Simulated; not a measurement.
# GdO2Rb, LDA with spin-orbit coupling: a self-consistent calculation at fixed positions

Program: an electronic-structure code (development build), plane waves with its own PAW datasets. The cell matches entry 1534332 of the Crystallography Open Database, at 1.005 times its volume per atom.

## Input

Lengths are in Å, energies in eV and positions fractional. Keys for the starting density, mixing and convergence are left out.

```yaml
crystal:
  lattice:
    - [3.554014, 0.0, 0.0]
    - [-1.777007, 3.077868, 0.0]
    - [-1.777007, 1.025956, 6.537733]
  atoms:
    - { symbol: Gd, position: [0.5, 0.5, 0.5], spin: 7, spin_axis: [1.0, 0.0, 0.0] }
    - { symbol: O, position: [0.22, 0.78, 0.66] }
    - { symbol: O, position: [0.78, 0.22, 0.34] }
    - { symbol: Rb, position: [0.0, 0.0, 0.0] }
kpoints:
  mp_grid: { grid: [6, 6, 3], shift: [0.0, 0.0, 0.5] }
magnetization:
  noncollinear: true
  spin_orbit: true
scf:
  occupations: { method: fermi_dirac }
hamiltonian:
  pseudopotentials: { kind: paw_fr }
  xc: lda
basis:
  ecutwfc: 420
```

## Result

- Free energy: -13424.1996 eV per cell, -3356.0499 eV per atom (its zero depends on the PAW datasets)
- Energy extrapolated to zero smearing: -13424.1996 eV per cell
- Valence electrons: 39
- k-points at the start of the run: 56
- Spin: spinor wavefunctions
- Total spin moment of the cell: about (6.9, 0.0, 0.0) μB

Electrons near each atom are the smooth valence density's integral over a sphere (radii in Å: Gd 1.40, O 0.95, Rb 1.40). The spheres may overlap, only waves up to 11 Å⁻¹ are summed, and the values aren't ionic charges. The spin moments are the program's own, under a smooth weight round each atom that overlaps its neighbours', so an atom can show some of a neighbour's spin and they needn't add up to the total.

| Atom | Electrons | Spin moment (x, y, z), μB |
|---|---|---|
| Gd 1 | 15.94 | 6.57, 0.00, 0.00 |
| O 2 | 5.64 | 0.17, 0.00, 0.00 |
| O 3 | 5.64 | 0.17, 0.00, 0.00 |
| Rb 4 | 7.48 | 0.00, 0.00, 0.00 |

Long-wave Fourier components of the smooth valence density, as its integral over the cell times exp(-iG·r), in electrons:

| h k l | d, Å | Re | Im |
|---|---|---|---|
| 0 0 1 | 6.538 | -14.5 | 0.00 |
| 0 0 2 | 3.269 | 11.6 | 0.00 |
| 0 1 0 | 3.041 | -4.57 | 0.00 |
| 1 -1 -1 | 3.041 | -4.57 | 0.00 |
| 1 0 0 | 3.041 | -4.57 | 0.00 |
| 0 1 1 | 2.937 | 5.93 | 0.00 |
| 1 0 -1 | 2.937 | 5.93 | 0.00 |
| 1 -1 0 | 2.937 | 5.93 | 0.00 |
| 0 1 -1 | 2.607 | 18.6 | 0.00 |
| 1 0 1 | 2.607 | 18.6 | 0.00 |
| 1 -1 -2 | 2.607 | 18.6 | 0.00 |
| 0 1 2 | 2.421 | 0.57 | 0.00 |
| 1 0 -2 | 2.421 | 0.57 | 0.00 |
| 1 -1 1 | 2.421 | 0.57 | 0.00 |

This state isn't known to be the ground state.
